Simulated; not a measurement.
# PdO2Ag2, RPBE: a self-consistent calculation at fixed positions

Program: an electronic-structure code (development build), plane waves with its own PAW datasets. The cell is strained, with displaced atoms. It was generated, and needn't be a real material.

## Input

Lengths are in Å, energies in eV and positions fractional. Keys for the starting density, mixing and convergence are left out.

```yaml
crystal:
  lattice:
    - [0.02993, 3.029814, -0.027146]
    - [4.609636, 0.045325, 0.045739]
    - [2.270091, 1.58223, -5.162869]
  atoms:
    - { symbol: Pd, position: [0.996504, 0.992141, 0.985442] }
    - { symbol: O, position: [0.450804, 0.857355, 0.268527] }
    - { symbol: O, position: [0.605884, 0.132235, 0.710867] }
    - { symbol: Ag, position: [0.328286, 0.408298, 0.248532] }
    - { symbol: Ag, position: [0.74887, 0.668815, 0.648598] }
kpoints:
  mp_grid: { grid: [6, 4, 4], shift: [0.5, 0.0, 0.0] }
magnetization:
  spin_polarized: false
scf:
  occupations: { method: gaussian, width: 0.0627 }
  lower_state_search: "off"
hamiltonian:
  pseudopotentials: { kind: paw }
  xc: rpbe
basis:
  ecutwfc: 420
```

## Result

- Free energy: -23311.4254 eV per cell, -4662.2851 eV per atom (its zero depends on the PAW datasets)
- Energy extrapolated to zero smearing: -23311.4249 eV per cell
- Valence electrons: 68
- k-points at the start of the run: 48
- Spin: not polarised

Electrons near each atom are the smooth valence density's integral over a sphere (radii in Å: Pd 1.40, O 0.95, Ag 1.40). The spheres may overlap, only waves up to 11 Å⁻¹ are summed, and the values aren't ionic charges.

| Atom | Electrons |
|---|---|
| Pd 1 | 17.57 |
| O 2 | 5.62 |
| O 3 | 5.55 |
| Ag 4 | 17.95 |
| Ag 5 | 17.91 |

Long-wave Fourier components of the smooth valence density, as its integral over the cell times exp(-iG·r), in electrons:

| h k l | d, Å | Re | Im |
|---|---|---|---|
| 0 0 1 | 5.171 | 3.73 | -1.90 |
| 0 1 0 | 4.241 | 0.60 | 5.93 |
| 0 1 1 | 4.179 | 5.76 | 1.43 |
| 1 0 1 | 2.921 | -12.2 | -0.13 |
| 1 0 0 | 2.893 | -2.11 | 3.08 |
| 0 1 -1 | 2.787 | 21.9 | -11.8 |
| 0 1 2 | 2.735 | 24.5 | 10.4 |
| 0 0 2 | 2.585 | -11.8 | -10.1 |
| 1 1 1 | 2.555 | 23.9 | -1.23 |
| 1 -1 0 | 2.508 | 22.0 | 1.21 |
| 0 2 1 | 2.304 | 34.9 | -0.59 |
| 1 0 2 | 2.296 | 29.9 | 7.52 |
| 1 1 2 | 2.294 | 11.4 | 2.01 |
| 1 1 0 | 2.287 | -2.07 | 5.83 |

This state isn't known to be the ground state.
